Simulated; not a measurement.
# Ba2YbReO6, a composed functional: a self-consistent calculation at fixed positions

Program: an electronic-structure code (development build), plane waves with its own PAW datasets. The cell is a slab in vacuum. It was generated, and needn't be a real material.

## Input

Lengths are in Å, energies in eV and positions fractional. Keys for the starting density, mixing and convergence are left out.

```yaml
crystal:
  lattice:
    - [5.979946, 0.0, 0.0]
    - [2.967809, -5.172264, 0.0]
    - [0.0, 0.0, 20.81871264]
  atoms:
    - { symbol: Ba, position: [0.30307, 0.279702, 0.40857513] }
    - { symbol: Ba, position: [0.903713, 0.050665, 0.5391417] }
    - { symbol: Yb, position: [0.581065, 0.66115, 0.47316091] }
    - { symbol: Re, position: [0.259298, 0.304782, 0.59171347] }
    - { symbol: O, position: [0.774178, 0.293784, 0.41761831] }
    - { symbol: O, position: [0.420088, 0.484082, 0.53507036] }
    - { symbol: O, position: [0.443011, 0.992231, 0.53043584] }
    - { symbol: O, position: [0.771701, 0.807399, 0.4095509] }
    - { symbol: O, position: [0.296998, 0.758978, 0.40828653] }
    - { symbol: O, position: [0.904006, 0.478147, 0.52823483] }
kpoints:
  mp_grid: { grid: [4, 4, 1], shift: [0.5, 0.5, 0.0] }
magnetization:
  spin_polarized: false
scf:
  occupations: { method: methfessel_paxton, width: 0.0251 }
  lower_state_search: "off"
hamiltonian:
  pseudopotentials: { kind: paw }
  xc:
    exchange: { pbe: { weight: 1.0, kappa: 0.822, mu: 0.1101 } }
    correlation: lda
efield:
  axis: 3
  dipole_correction: true
basis:
  ecutwfc: 420
```

## Result

- Free energy: -39711.7908 eV per cell, -3971.1791 eV per atom (its zero depends on the PAW datasets)
- Energy extrapolated to zero smearing: -39711.7905 eV per cell
- Valence electrons: 95
- k-points at the start of the run: 8
- Spin: not polarised

Electrons near each atom are the smooth valence density's integral over a sphere (radii in Å: Ba 1.40, Yb 1.40, Re 1.40, O 0.95). The spheres may overlap, only waves up to 11 Å⁻¹ are summed, and the values aren't ionic charges.

| Atom | Electrons |
|---|---|
| Ba 1 | 7.31 |
| Ba 2 | 7.37 |
| Yb 3 | 22.68 |
| Re 4 | 13.26 |
| O 5 | 5.44 |
| O 6 | 5.56 |
| O 7 | 5.61 |
| O 8 | 5.41 |
| O 9 | 5.48 |
| O 10 | 5.58 |

Long-wave Fourier components of the smooth valence density, as the integral over the cell of the density times exp(-iG·r), in electrons:

| h k l | d, Å | Re | Im |
|---|---|---|---|
| 0 0 1 | 20.819 | -86.2 | -4.88 |
| 0 0 2 | 10.409 | 63.2 | 7.95 |
| 0 0 3 | 6.940 | -34.5 | -8.00 |
| 0 0 4 | 5.205 | 9.08 | 5.02 |
| 1 0 0 | 5.187 | -20.9 | 0.12 |
| 0 1 0 | 5.172 | -14.6 | 2.19 |
| 1 1 0 | 5.168 | -8.41 | -15.2 |
| 1 0 1 | 5.033 | 27.2 | 1.60 |
| 1 0 -1 | 5.033 | 12.9 | -5.79 |
| 0 1 1 | 5.020 | 23.3 | -3.84 |
| 0 1 -1 | 5.020 | 4.27 | -3.99 |
| 1 1 1 | 5.015 | 1.62 | 10.8 |
| 1 1 -1 | 5.015 | 11.5 | 21.1 |
| 1 0 2 | 4.642 | -30.0 | 0.13 |

This state isn't known to be the ground state.
